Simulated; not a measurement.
# Pb2Na2Sb2, PBE: a self-consistent calculation at fixed positions

Program: an electronic-structure code (development build), plane waves with its own PAW datasets. The cell is a known structure type with other elements put in, at an estimated volume. It was generated, and needn't be a real material.

## Input

Lengths are in Å, energies in eV and positions fractional. Keys for the starting density, mixing and convergence are left out.

```yaml
crystal:
  lattice:
    - [4.847643, 0.0, 0.0]
    - [0.0, 4.847643, 0.0]
    - [0.0, 0.0, 8.177668]
  atoms:
    - { symbol: Pb, position: [0.75, 0.25, 0.5] }
    - { symbol: Pb, position: [0.25, 0.75, 0.5] }
    - { symbol: Na, position: [0.25, 0.25, 0.153] }
    - { symbol: Na, position: [0.75, 0.75, 0.847] }
    - { symbol: Sb, position: [0.25, 0.25, 0.721] }
    - { symbol: Sb, position: [0.75, 0.75, 0.279] }
kpoints:
  mp_grid: { grid: [4, 4, 3], shift: [0.5, 0.5, 0.0] }
magnetization:
  spin_polarized: false
scf:
  occupations: { method: fermi_dirac }
  lower_state_search: "off"
hamiltonian:
  pseudopotentials: { kind: paw }
  xc: pbe
basis:
  ecutwfc: 420
```

## Result

- Free energy: -39754.8203 eV per cell, -6625.8034 eV per atom (its zero depends on the PAW datasets)
- Energy extrapolated to zero smearing: -39754.7896 eV per cell
- Valence electrons: 76
- k-points at the start of the run: 6
- Spin: not polarised

Electrons near each atom are the smooth valence density's integral over a sphere (radii in Å: Pb 1.40, Na 1.40, Sb 1.40). The spheres may overlap, only waves up to 11 Å⁻¹ are summed, and the values aren't ionic charges.

| Atom | Electrons |
|---|---|
| Pb 1 | 12.10 |
| Pb 2 | 12.10 |
| Na 3 | 8.17 |
| Na 4 | 8.17 |
| Sb 5 | 13.13 |
| Sb 6 | 13.13 |

Long-wave Fourier components of the smooth valence density, as its integral over the cell times exp(-iG·r), in electrons:

| h k l | d, Å | Re | Im |
|---|---|---|---|
| 0 0 1 | 8.178 | -20.7 | 0.00 |
| 0 1 1 | 4.170 | 9.83 | 0.00 |
| 0 1 -1 | 4.170 | -9.83 | 0.00 |
| 1 0 1 | 4.170 | 9.83 | 0.00 |
| 1 0 -1 | 4.170 | -9.83 | 0.00 |
| 0 0 2 | 4.089 | -6.43 | 0.00 |
| 1 1 0 | 3.428 | -16.6 | 0.00 |
| 1 -1 0 | 3.428 | 16.6 | 0.00 |
| 1 1 1 | 3.161 | -20.1 | 0.00 |
| 1 1 -1 | 3.161 | -20.1 | 0.00 |
| 1 -1 1 | 3.161 | 20.1 | 0.00 |
| 1 -1 -1 | 3.161 | 20.1 | 0.00 |
| 0 1 2 | 3.126 | -19.2 | 0.00 |
| 0 1 -2 | 3.126 | 19.2 | 0.00 |

This state isn't known to be the ground state.
